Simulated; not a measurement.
# Te2F8Rb2, PBE: a self-consistent calculation at fixed positions

Program: an electronic-structure code (development build), plane waves with its own PAW datasets. The cell is a known structure type with other elements put in, then strained and with its atoms displaced. It was generated, and needn't be a real material.

## Input

Lengths are in Å, energies in eV and positions fractional. Keys for the starting density, mixing and convergence are left out.

```yaml
crystal:
  lattice:
    - [0.037751, 6.31888, 0.037425]
    - [6.545757, 0.037751, 0.142412]
    - [3.162941, 3.144464, -5.686164]
  atoms:
    - { symbol: Te, position: [0.487301, 0.018782, 0.984989] }
    - { symbol: Te, position: [0.013794, 0.541805, 0.977036] }
    - { symbol: F, position: [0.767204, 0.264563, 0.744827] }
    - { symbol: F, position: [0.294766, 0.488267, 0.753719] }
    - { symbol: F, position: [0.455163, 0.963556, 0.786497] }
    - { symbol: F, position: [0.983133, 0.796643, 0.742466] }
    - { symbol: F, position: [0.709019, 0.535548, 0.237058] }
    - { symbol: F, position: [0.227262, 0.724947, 0.233057] }
    - { symbol: F, position: [0.05672, 0.234989, 0.224575] }
    - { symbol: F, position: [0.520824, 0.045783, 0.240068] }
    - { symbol: Rb, position: [0.974623, 0.982045, 0.003631] }
    - { symbol: Rb, position: [0.496462, 0.492923, 0.99642] }
kpoints:
  mp_grid: { grid: [3, 3, 3], shift: [0.5, 0.5, 0.5] }
magnetization:
  spin_polarized: false
scf:
  occupations: { method: fermi_dirac }
  lower_state_search: "off"
hamiltonian:
  pseudopotentials: { kind: paw }
  xc: pbe
basis:
  ecutwfc: 420
```

## Result

- Free energy: -26959.4311 eV per cell, -2246.6193 eV per atom (its zero depends on the PAW datasets)
- Energy extrapolated to zero smearing: -26959.3167 eV per cell
- Valence electrons: 106
- k-points at the start of the run: 14
- Spin: not polarised

Electrons near each atom are the smooth valence density's integral over a sphere (radii in Å: Te 1.40, F 0.96, Rb 1.40). The spheres may overlap, only waves up to 11 Å⁻¹ are summed, and the values aren't ionic charges.

| Atom | Electrons |
|---|---|
| Te 1 | 15.03 |
| Te 2 | 14.48 |
| F 3 | 6.73 |
| F 4 | 6.72 |
| F 5 | 6.89 |
| F 6 | 6.75 |
| F 7 | 6.70 |
| F 8 | 6.69 |
| F 9 | 6.66 |
| F 10 | 6.71 |
| Rb 11 | 7.56 |
| Rb 12 | 7.57 |

Long-wave Fourier components of the smooth valence density, as its integral over the cell times exp(-iG·r), in electrons:

| h k l | d, Å | Re | Im |
|---|---|---|---|
| 0 1 0 | 5.801 | 0.84 | 2.57 |
| 0 0 1 | 5.772 | 43.9 | 2.81 |
| 0 1 1 | 5.586 | -0.02 | 2.66 |
| 1 0 0 | 5.569 | -2.00 | -3.79 |
| 1 0 1 | 5.516 | -1.83 | -1.73 |
| 1 1 1 | 4.570 | -29.3 | 6.49 |
| 1 -1 0 | 4.519 | -26.2 | -5.20 |
| 1 1 0 | 3.653 | -8.50 | 5.83 |
| 1 -1 1 | 3.597 | -12.2 | -6.38 |
| 1 -1 -1 | 3.520 | -11.6 | 0.10 |
| 1 1 2 | 3.517 | -13.8 | -2.52 |
| 0 1 -1 | 3.382 | 2.47 | 1.11 |
| 1 0 -1 | 3.303 | -0.78 | -2.86 |
| 0 2 1 | 3.270 | 13.0 | -2.70 |

This state isn't known to be the ground state.
